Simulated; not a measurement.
# Fe2SeBr6, PBE +U: a self-consistent calculation at fixed positions

Program: an electronic-structure code (development build), plane waves with its own PAW datasets. The cell is a known structure type with other elements put in, then strained and with its atoms displaced. It was generated, and needn't be a real material.

## Input

Lengths are in Å, energies in eV and positions fractional. Keys for the starting density, mixing and convergence are left out.

```yaml
crystal:
  lattice:
    - [-0.01015, 4.763552, 4.742904]
    - [4.81717, 0.022064, 4.710689]
    - [4.908611, 4.822778, -0.069376]
  atoms:
    - { symbol: Fe, position: [0.251089, 0.250969, 0.253044] }
    - { symbol: Fe, position: [0.757681, 0.743584, 0.745735] }
    - { symbol: Se, position: [0.990331, 0.995502, 0.005252] }
    - { symbol: Br, position: [0.752864, 0.24569, 0.242497] }
    - { symbol: Br, position: [0.244434, 0.758088, 0.240002] }
    - { symbol: Br, position: [0.246931, 0.748286, 0.759434] }
    - { symbol: Br, position: [0.762053, 0.240708, 0.751849] }
    - { symbol: Br, position: [0.248008, 0.242131, 0.752289] }
    - { symbol: Br, position: [0.75458, 0.751006, 0.243703] }
kpoints:
  mp_grid: { grid: [3, 4, 3], shift: [0.5, 0.5, 0.5] }
magnetization:
  spin_polarized: false
scf:
  occupations: { method: fermi_dirac }
  lower_state_search: "off"
hamiltonian:
  pseudopotentials: { kind: paw }
  xc: pbe
  hubbard:
    projectors: all-electron-ortho-atomic
    sites: [{ species: Fe, l: d, u_eff: 3.33 }]
basis:
  ecutwfc: 420
```

## Result

- Free energy: -31115.1869 eV per cell, -3457.2430 eV per atom (its zero depends on the PAW datasets)
- Energy extrapolated to zero smearing: -31115.0413 eV per cell
- Valence electrons: 90
- k-points at the start of the run: 18
- Spin: not polarised

Electrons near each atom are the smooth valence density's integral over a sphere (radii in Å: Fe 1.40, Se 1.40, Br 1.40). The spheres may overlap, only waves up to 11 Å⁻¹ are summed, and the values aren't ionic charges.

| Atom | Electrons |
|---|---|
| Fe 1 | 14.70 |
| Fe 2 | 14.70 |
| Se 3 | 15.55 |
| Br 4 | 6.13 |
| Br 5 | 6.16 |
| Br 6 | 6.12 |
| Br 7 | 6.18 |
| Br 8 | 6.13 |
| Br 9 | 6.19 |

Eigenvalues of the Hubbard occupation matrices (for one spin):

- Fe 1 3d: 0.02 0.42 0.99 0.99 0.99
- Fe 2 3d: 0.02 0.41 0.99 0.99 0.99

Long-wave Fourier components of the smooth valence density, as its integral over the cell times exp(-iG·r), in electrons:

| h k l | d, Å | Re | Im |
|---|---|---|---|
| 0 0 1 | 5.630 | 14.5 | -0.41 |
| 1 0 0 | 5.539 | 15.4 | 0.75 |
| 1 1 1 | 5.523 | 15.6 | 0.75 |
| 0 1 0 | 5.491 | 14.1 | 0.37 |
| 0 1 1 | 4.867 | -4.13 | -0.14 |
| 1 0 1 | 4.782 | -4.26 | 0.96 |
| 1 1 0 | 4.761 | -4.37 | 1.37 |
| 1 1 2 | 3.440 | 28.7 | 0.17 |
| 1 0 -1 | 3.439 | 28.6 | 0.10 |
| 0 1 -1 | 3.386 | 28.6 | 1.28 |
| 1 -1 0 | 3.383 | 28.5 | -0.61 |
| 1 2 1 | 3.368 | 28.4 | 0.75 |
| 2 1 1 | 3.361 | 28.3 | 0.56 |
| 0 1 2 | 2.957 | 11.8 | -0.34 |

A later search on this cell and these settings reached a state 1.0 meV per atom lower, so the state above isn't the ground state.
